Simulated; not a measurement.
# Pb6Na2, a composed functional: a self-consistent calculation at fixed positions

Program: an electronic-structure code (development build), plane waves with its own PAW datasets. The cell is a known structure type with other elements put in, at an estimated volume. It was generated, and needn't be a real material.

## Input

Lengths are in Å, energies in eV and positions fractional. Keys for the starting density, mixing and convergence are left out.

```yaml
crystal:
  lattice:
    - [3.762017, 5.541335, 0.0]
    - [3.762017, -5.541335, 0.0]
    - [0.0, 0.0, -5.027614]
  atoms:
    - { symbol: Pb, position: [0.3079, 0.1179, 0.75] }
    - { symbol: Pb, position: [0.6921, 0.8821, 0.25] }
    - { symbol: Pb, position: [0.1179, 0.3079, 0.25] }
    - { symbol: Pb, position: [0.8821, 0.6921, 0.75] }
    - { symbol: Na, position: [0.3679, 0.6321, 0.75] }
    - { symbol: Na, position: [0.6321, 0.3679, 0.25] }
    - { symbol: Pb, position: [0.8249, 0.1751, 0.75] }
    - { symbol: Pb, position: [0.1751, 0.8249, 0.25] }
kpoints:
  mp_grid: { grid: [3, 3, 4], shift: [0.0, 0.0, 0.5] }
magnetization:
  spin_polarized: false
scf:
  occupations: { method: fermi_dirac }
  lower_state_search: "off"
hamiltonian:
  pseudopotentials: { kind: paw }
  xc: { exchange: r2scan, correlation: pbesol }
basis:
  ecutwfc: 500
```

## Result

- Free energy: -74593.4263 eV per cell, -9324.1783 eV per atom (its zero depends on the PAW datasets)
- Energy extrapolated to zero smearing: -74593.3655 eV per cell
- Valence electrons: 102
- k-points at the start of the run: 8
- Spin: not polarised

Electrons near each atom are the smooth valence density's integral over a sphere (radii in Å: Pb 1.40, Na 1.40). The spheres may overlap, only waves up to 11 Å⁻¹ are summed, and the values aren't ionic charges.

| Atom | Electrons |
|---|---|
| Pb 1 | 12.09 |
| Pb 2 | 12.09 |
| Pb 3 | 12.09 |
| Pb 4 | 12.09 |
| Na 5 | 8.28 |
| Na 6 | 8.28 |
| Pb 7 | 12.11 |
| Pb 8 | 12.11 |

Long-wave Fourier components of the smooth valence density, as the integral over the cell of the density times exp(-iG·r), in electrons:

| h k l | d, Å | Re | Im |
|---|---|---|---|
| 0 1 0 | 6.225 | 8.78 | 0.00 |
| 1 0 0 | 6.225 | 8.78 | 0.00 |
| 1 -1 0 | 5.541 | 1.94 | 0.00 |
| 0 1 1 | 3.911 | 1.24 | 0.00 |
| 0 1 -1 | 3.911 | -1.24 | 0.00 |
| 1 0 1 | 3.911 | -1.24 | 0.00 |
| 1 0 -1 | 3.911 | 1.24 | 0.00 |
| 1 1 0 | 3.762 | -0.08 | 0.00 |
| 1 -1 1 | 3.724 | 4.94 | 0.00 |
| 1 -1 -1 | 3.724 | -4.94 | 0.00 |
| 1 -2 0 | 3.316 | -7.10 | 0.00 |
| 2 -1 0 | 3.316 | -7.10 | 0.00 |
| 0 2 0 | 3.112 | -20.6 | 0.00 |
| 2 0 0 | 3.112 | -20.6 | 0.00 |

This state isn't known to be the ground state.
